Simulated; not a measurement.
# In4As4Ca2, a composed functional: a self-consistent calculation at fixed positions

Program: an electronic-structure code (development build), plane waves with its own PAW datasets. The cell is strained, with displaced atoms. It was generated, and needn't be a real material.

## Input

Lengths are in Å, energies in eV and positions fractional. Keys for the starting density, mixing and convergence are left out.

```yaml
crystal:
  lattice:
    - [4.159451, -0.003106, -0.003169]
    - [-2.082415, 3.612881, -0.005221]
    - [-0.013543, -0.03358, 17.884655]
  atoms:
    - { symbol: In, position: [0.325411, 0.658123, 0.166998] }
    - { symbol: In, position: [0.673543, 0.337359, 0.668824] }
    - { symbol: In, position: [0.32805, 0.671681, 0.327927] }
    - { symbol: In, position: [0.660175, 0.32241, 0.831472] }
    - { symbol: As, position: [0.325206, 0.681774, 0.603645] }
    - { symbol: As, position: [0.672296, 0.338543, 0.102701] }
    - { symbol: As, position: [0.324847, 0.641821, 0.895831] }
    - { symbol: As, position: [0.655379, 0.334423, 0.393796] }
    - { symbol: Ca, position: [0.987215, 0.999069, 0.002654] }
    - { symbol: Ca, position: [0.969047, 0.952982, 0.500027] }
kpoints:
  mp_grid: { grid: [5, 5, 1], shift: [0.0, 0.0, 0.5] }
magnetization:
  spin_polarized: false
scf:
  occupations: { method: fermi_dirac }
  lower_state_search: "off"
hamiltonian:
  pseudopotentials: { kind: paw }
  xc: { exchange: r2scan, correlation: pbe }
basis:
  ecutwfc: 500
```

## Result

- Free energy: -45553.5552 eV per cell, -4555.3555 eV per atom (its zero depends on the PAW datasets)
- Energy extrapolated to zero smearing: -45553.5552 eV per cell
- Valence electrons: 132
- k-points at the start of the run: 13
- Spin: not polarised

Electrons near each atom are the smooth valence density's integral over a sphere (radii in Å: In 1.40, As 1.40, Ca 1.40). The spheres may overlap, only waves up to 11 Å⁻¹ are summed, and the values aren't ionic charges.

| Atom | Electrons |
|---|---|
| In 1 | 11.45 |
| In 2 | 11.44 |
| In 3 | 11.43 |
| In 4 | 11.44 |
| As 5 | 14.26 |
| As 6 | 14.28 |
| As 7 | 14.25 |
| As 8 | 14.24 |
| Ca 9 | 8.38 |
| Ca 10 | 8.38 |

Long-wave Fourier components of the smooth valence density, as its integral over the cell times exp(-iG·r), in electrons:

| h k l | d, Å | Re | Im |
|---|---|---|---|
| 0 0 1 | 17.884 | 0.54 | -0.30 |
| 0 0 2 | 8.942 | 7.59 | -0.49 |
| 0 0 3 | 5.962 | 0.64 | 0.07 |
| 0 0 4 | 4.471 | -45.7 | -2.09 |
| 0 1 0 | 3.611 | -28.4 | 1.36 |
| 1 -1 0 | 3.607 | -27.9 | -1.05 |
| 1 0 0 | 3.602 | -26.2 | 0.60 |
| 0 0 5 | 3.577 | -1.33 | -0.45 |
| 0 1 -1 | 3.542 | -4.86 | -3.51 |
| 0 1 1 | 3.537 | 0.89 | -2.90 |
| 1 -1 1 | 3.536 | 3.24 | 2.21 |
| 1 -1 -1 | 3.535 | -0.67 | 3.43 |
| 1 0 -1 | 3.533 | 2.95 | -0.73 |
| 1 0 1 | 3.529 | -1.95 | -0.23 |

This state isn't known to be the ground state.
